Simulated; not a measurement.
# GaMn3N, r2SCAN: a self-consistent calculation at fixed positions

Program: an electronic-structure code (development build), plane waves with its own PAW datasets. The cell is disordered. It was generated, and needn't be a real material.

## Input

Lengths are in Å, energies in eV and positions fractional. Keys for the starting density, mixing and convergence are left out.

```yaml
crystal:
  lattice:
    - [4.023819, 0.160232, -0.509652]
    - [0.044719, 3.96887, -0.526266]
    - [-0.326117, 0.208165, 4.188144]
  atoms:
    - { symbol: Ga, position: [0.640733, 0.074475, 0.904106] }
    - { symbol: Mn, position: [0.322697, 0.115163, 0.342031] }
    - { symbol: Mn, position: [0.275604, 0.587713, 0.943762] }
    - { symbol: Mn, position: [0.808902, 0.509204, 0.403547] }
    - { symbol: "N", position: [0.007321, 0.966972, 0.645556] }
kpoints:
  mp_grid: { grid: [5, 5, 5], shift: [0.0, 0.5, 0.5] }
magnetization:
  spin_polarized: false
scf:
  occupations: { method: fermi_dirac, width: 0.0563 }
  lower_state_search: "off"
hamiltonian:
  pseudopotentials: { kind: paw }
  xc: r2scan
basis:
  ecutwfc: 500
```

## Result

- Free energy: -15881.4308 eV per cell, -3176.2862 eV per atom (its zero depends on the PAW datasets)
- Energy extrapolated to zero smearing: -15881.3833 eV per cell
- Valence electrons: 63
- k-points at the start of the run: 63
- Spin: not polarised

Electrons near each atom are the smooth valence density's integral over a sphere (radii in Å: Ga 1.40, Mn 1.40, N 1.02). The spheres may overlap, only waves up to 11 Å⁻¹ are summed, and the values aren't ionic charges.

| Atom | Electrons |
|---|---|
| Ga 1 | 12.41 |
| Mn 2 | 14.61 |
| Mn 3 | 14.50 |
| Mn 4 | 14.40 |
| N 5 | 4.72 |

Long-wave Fourier components of the smooth valence density, as the integral over the cell of the density times exp(-iG·r), in electrons:

| h k l | d, Å | Re | Im |
|---|---|---|---|
| 0 0 1 | 4.111 | 1.00 | -3.85 |
| 0 1 0 | 3.985 | -0.12 | -4.87 |
| 1 0 0 | 3.972 | -5.58 | -3.65 |
| 1 0 -1 | 3.184 | -6.61 | -7.41 |
| 0 1 -1 | 2.968 | 6.15 | 0.99 |
| 1 1 0 | 2.888 | -5.63 | 3.80 |
| 0 1 1 | 2.765 | -4.54 | 7.73 |
| 1 -1 0 | 2.744 | -9.00 | -7.03 |
| 1 1 -1 | 2.613 | 25.9 | 9.10 |
| 1 0 1 | 2.612 | -10.6 | -5.56 |
| 1 -1 -1 | 2.379 | 6.15 | 25.7 |
| 1 -1 1 | 2.196 | -23.9 | 17.2 |
| 1 1 1 | 2.174 | -4.20 | 30.0 |
| 0 0 2 | 2.055 | 7.44 | 23.7 |

This state isn't known to be the ground state. Spin polarisation was switched off, and a magnetic state may lie much lower.
